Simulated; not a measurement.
# N2Ag2O2C2, PBE: a self-consistent calculation at fixed positions

Program: an electronic-structure code (development build), plane waves with its own PAW datasets. The cell matches entry 2310529 of the Crystallography Open Database, at 1.039 times its volume per atom.

## Input

Lengths are in Å, energies in eV and positions fractional. Keys for the starting density, mixing and convergence are left out.

```yaml
crystal:
  lattice:
    - [5.543366, 0.0, 0.0]
    - [0.0, 6.453925, 0.0]
    - [0.0, 0.0, 3.459919]
  atoms:
    - { symbol: "N", position: [0.7865, 0.25, 0.2211] }
    - { symbol: "N", position: [0.2135, 0.75, 0.7789] }
    - { symbol: Ag, position: [0.0, 0.0, 0.0] }
    - { symbol: Ag, position: [0.0, 0.5, 0.0] }
    - { symbol: O, position: [0.3772, 0.25, 0.4415] }
    - { symbol: O, position: [0.6228, 0.75, 0.5585] }
    - { symbol: C, position: [0.5792, 0.25, 0.3259] }
    - { symbol: C, position: [0.4208, 0.75, 0.6741] }
kpoints:
  mp_grid: { grid: [3, 3, 5], shift: [0.5, 0.0, 0.0] }
magnetization:
  spin_polarized: false
scf:
  occupations: { method: fermi_dirac }
  lower_state_search: "off"
hamiltonian:
  pseudopotentials: { kind: paw }
  xc: pbe
basis:
  ecutwfc: 420
```

## Result

- Free energy: -17582.8373 eV per cell, -2197.8547 eV per atom (its zero depends on the PAW datasets)
- Energy extrapolated to zero smearing: -17582.8373 eV per cell
- Valence electrons: 68
- k-points at the start of the run: 16
- Spin: not polarised

Electrons near each atom are the smooth valence density's integral over a sphere (radii in Å: N 1.02, Ag 1.40, O 0.95, C 1.06). The spheres may overlap, only waves up to 11 Å⁻¹ are summed, and the values aren't ionic charges.

| Atom | Electrons |
|---|---|
| N 1 | 5.38 |
| N 2 | 5.38 |
| Ag 3 | 18.00 |
| Ag 4 | 18.00 |
| O 5 | 5.98 |
| O 6 | 5.98 |
| C 7 | 5.58 |
| C 8 | 5.58 |

Long-wave Fourier components of the smooth valence density, as its integral over the cell times exp(-iG·r), in electrons:

| h k l | d, Å | Re | Im |
|---|---|---|---|
| 1 0 0 | 5.543 | 21.8 | 0.00 |
| 1 1 0 | 4.205 | 3.55 | 0.00 |
| 1 -1 0 | 4.205 | -3.55 | 0.00 |
| 0 0 1 | 3.460 | 17.8 | 0.00 |
| 0 2 0 | 3.227 | 5.52 | 0.00 |
| 0 1 1 | 3.049 | -13.8 | 0.00 |
| 0 1 -1 | 3.049 | 13.8 | 0.00 |
| 1 0 1 | 2.935 | 38.6 | 0.00 |
| 1 0 -1 | 2.935 | 26.6 | 0.00 |
| 1 2 0 | 2.789 | 32.0 | 0.00 |
| 1 -2 0 | 2.789 | 32.0 | 0.00 |
| 2 0 0 | 2.772 | 20.2 | 0.00 |
| 1 1 1 | 2.672 | 9.14 | 0.00 |
| 1 1 -1 | 2.672 | 1.97 | 0.00 |

This state isn't known to be the ground state.
